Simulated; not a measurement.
# AuNi3S6, a composed functional: a self-consistent calculation at fixed positions

Program: an electronic-structure code (development build), plane waves with its own PAW datasets. The cell is a crystal's, with a point defect. It was generated, and needn't be a real material.

## Input

Lengths are in Å, energies in eV and positions fractional. Keys for the starting density, mixing and convergence are left out.

```yaml
crystal:
  lattice:
    - [3.146542, -5.576711, -0.01161]
    - [3.09625, -2.041529, -5.00554]
    - [6.935854, -0.122252, -0.018828]
  atoms:
    - { symbol: Au, position: [0.614451, 0.632766, 0.089281] }
    - { symbol: Ni, position: [0.822786, 0.831171, 0.496219] }
    - { symbol: Ni, position: [0.355883, 0.349851, 0.96955] }
    - { symbol: Ni, position: [0.175077, 0.116262, 0.555592] }
    - { symbol: S, position: [0.05432, 0.76617, 0.740653] }
    - { symbol: S, position: [0.449257, 0.035759, 0.769592] }
    - { symbol: S, position: [0.72789, 0.424072, 0.750737] }
    - { symbol: S, position: [0.966021, 0.25712, 0.251232] }
    - { symbol: S, position: [0.559154, 0.917754, 0.244386] }
    - { symbol: S, position: [0.268479, 0.542323, 0.253308] }
kpoints:
  mp_grid: { grid: [4, 4, 3], shift: [0.0, 0.5, 0.5] }
magnetization:
  spin_polarized: false
scf:
  occupations: { method: methfessel_paxton, width: 0.1302 }
  lower_state_search: "off"
hamiltonian:
  pseudopotentials: { kind: paw }
  xc: { exchange: rpbe, correlation: lyp }
basis:
  ecutwfc: 420
```

## Result

- Free energy: -36122.9212 eV per cell, -3612.2921 eV per atom (its zero depends on the PAW datasets)
- Energy extrapolated to zero smearing: -36122.9207 eV per cell
- Valence electrons: 109
- k-points at the start of the run: 24
- Spin: not polarised

Electrons near each atom are the smooth valence density's integral over a sphere (radii in Å: Au 1.40, Ni 1.38, S 1.32). The spheres may overlap, only waves up to 11 Å⁻¹ are summed, and the values aren't ionic charges.

| Atom | Electrons |
|---|---|
| Au 1 | 18.10 |
| Ni 2 | 17.27 |
| Ni 3 | 17.49 |
| Ni 4 | 17.40 |
| S 5 | 5.20 |
| S 6 | 5.21 |
| S 7 | 5.21 |
| S 8 | 5.20 |
| S 9 | 5.28 |
| S 10 | 5.45 |

Long-wave Fourier components of the smooth valence density, as its integral over the cell times exp(-iG·r), in electrons:

| h k l | d, Å | Re | Im |
|---|---|---|---|
| 0 0 1 | 5.660 | -1.56 | -0.32 |
| 1 1 1 | 5.336 | 1.44 | 2.72 |
| 1 0 0 | 5.129 | -8.33 | -2.52 |
| 0 1 0 | 4.996 | 0.07 | 2.20 |
| 1 0 1 | 4.625 | -24.0 | 1.62 |
| 0 1 1 | 4.543 | -25.5 | 1.61 |
| 1 1 0 | 4.508 | -18.6 | -3.05 |
| 1 1 2 | 3.462 | -39.1 | 8.77 |
| 1 0 -1 | 3.302 | -38.1 | -9.91 |
| 0 1 -1 | 3.260 | -40.2 | -14.3 |
| 2 1 1 | 3.197 | 43.3 | 1.84 |
| 1 2 1 | 3.107 | 44.9 | 3.94 |
| 1 -1 0 | 3.058 | 45.2 | -2.56 |
| 1 0 2 | 2.912 | 2.28 | -3.17 |

This state isn't known to be the ground state.
